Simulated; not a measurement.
# Ga6NiLu2, HSE06: a self-consistent calculation at fixed positions

Program: an electronic-structure code (development build), plane waves with its own PAW datasets. The cell is a known structure type with other elements put in, then strained and with its atoms displaced. It was generated, and needn't be a real material.

## Input

Lengths are in Å, energies in eV and positions fractional. Keys for the starting density, mixing and convergence are left out.

```yaml
crystal:
  lattice:
    - [4.044061, 0.000297, -0.009816]
    - [2.021261, -10.360548, 0.015248]
    - [0.009965, 0.007901, -4.082553]
  atoms:
    - { symbol: Ga, position: [0.717923, 0.588903, 0.50858] }
    - { symbol: Ga, position: [0.340801, 0.402537, 0.472454] }
    - { symbol: Ga, position: [0.060199, 0.87474, 0.495562] }
    - { symbol: Ga, position: [0.901476, 0.149602, 0.462948] }
    - { symbol: Ga, position: [0.431417, 0.157703, 0.040747] }
    - { symbol: Ga, position: [0.560063, 0.853222, 0.018483] }
    - { symbol: Ni, position: [0.484696, 0.9954, 0.516768] }
    - { symbol: Lu, position: [0.161716, 0.663434, 0.989752] }
    - { symbol: Lu, position: [0.8167, 0.338403, 0.971614] }
kpoints:
  mp_grid: { grid: [4, 1, 3], shift: [0, 0, 0] }
magnetization:
  spin_polarized: false
scf:
  occupations: { method: fermi_dirac }
hamiltonian:
  pseudopotentials: { kind: paw }
  xc: hse06
basis:
  ecutwfc: 420
```

## Result

The hybrid ran on the mesh above. Its free energy and density were then corrected to a 5×2×5 mesh, by adding the change that a PBE run showed between the two meshes.

- Free energy: -58004.9166 eV per cell, -6444.9907 eV per atom (its zero depends on the PAW datasets)
- Valence electrons: 146
- k-points at the start of the run: 7
- Spin: not polarised

Electrons near each atom are the smooth valence density's integral over a sphere (radii in Å: Ga 1.40, Ni 1.38, Lu 1.40). The spheres may overlap, only waves up to 11 Å⁻¹ are summed, and the values aren't ionic charges.

| Atom | Electrons |
|---|---|
| Ga 1 | 11.99 |
| Ga 2 | 12.01 |
| Ga 3 | 12.06 |
| Ga 4 | 12.09 |
| Ga 5 | 12.06 |
| Ga 6 | 12.02 |
| Ni 7 | 17.87 |
| Lu 8 | 22.86 |
| Lu 9 | 22.97 |

Long-wave Fourier components of the smooth valence density, as its integral over the cell times exp(-iG·r), in electrons:

| h k l | d, Å | Re | Im |
|---|---|---|---|
| 0 1 0 | 10.361 | 2.22 | -1.66 |
| 0 2 0 | 5.180 | -5.60 | 2.71 |
| 0 0 1 | 4.082 | 3.24 | -1.38 |
| 1 0 0 | 3.969 | -5.47 | 2.95 |
| 1 1 0 | 3.969 | 2.54 | 0.93 |
| 0 1 -1 | 3.803 | -17.3 | 4.46 |
| 0 1 1 | 3.793 | -22.0 | -2.77 |
| 1 -1 0 | 3.490 | -35.8 | -6.56 |
| 1 2 0 | 3.490 | -32.4 | -6.38 |
| 0 3 0 | 3.454 | 20.2 | 6.65 |
| 0 2 -1 | 3.212 | -37.8 | -2.30 |
| 0 2 1 | 3.200 | -43.4 | -0.01 |
| 1 -2 0 | 2.894 | -9.90 | 3.46 |
| 1 3 0 | 2.894 | -7.59 | 0.20 |

This state isn't known to be the ground state.
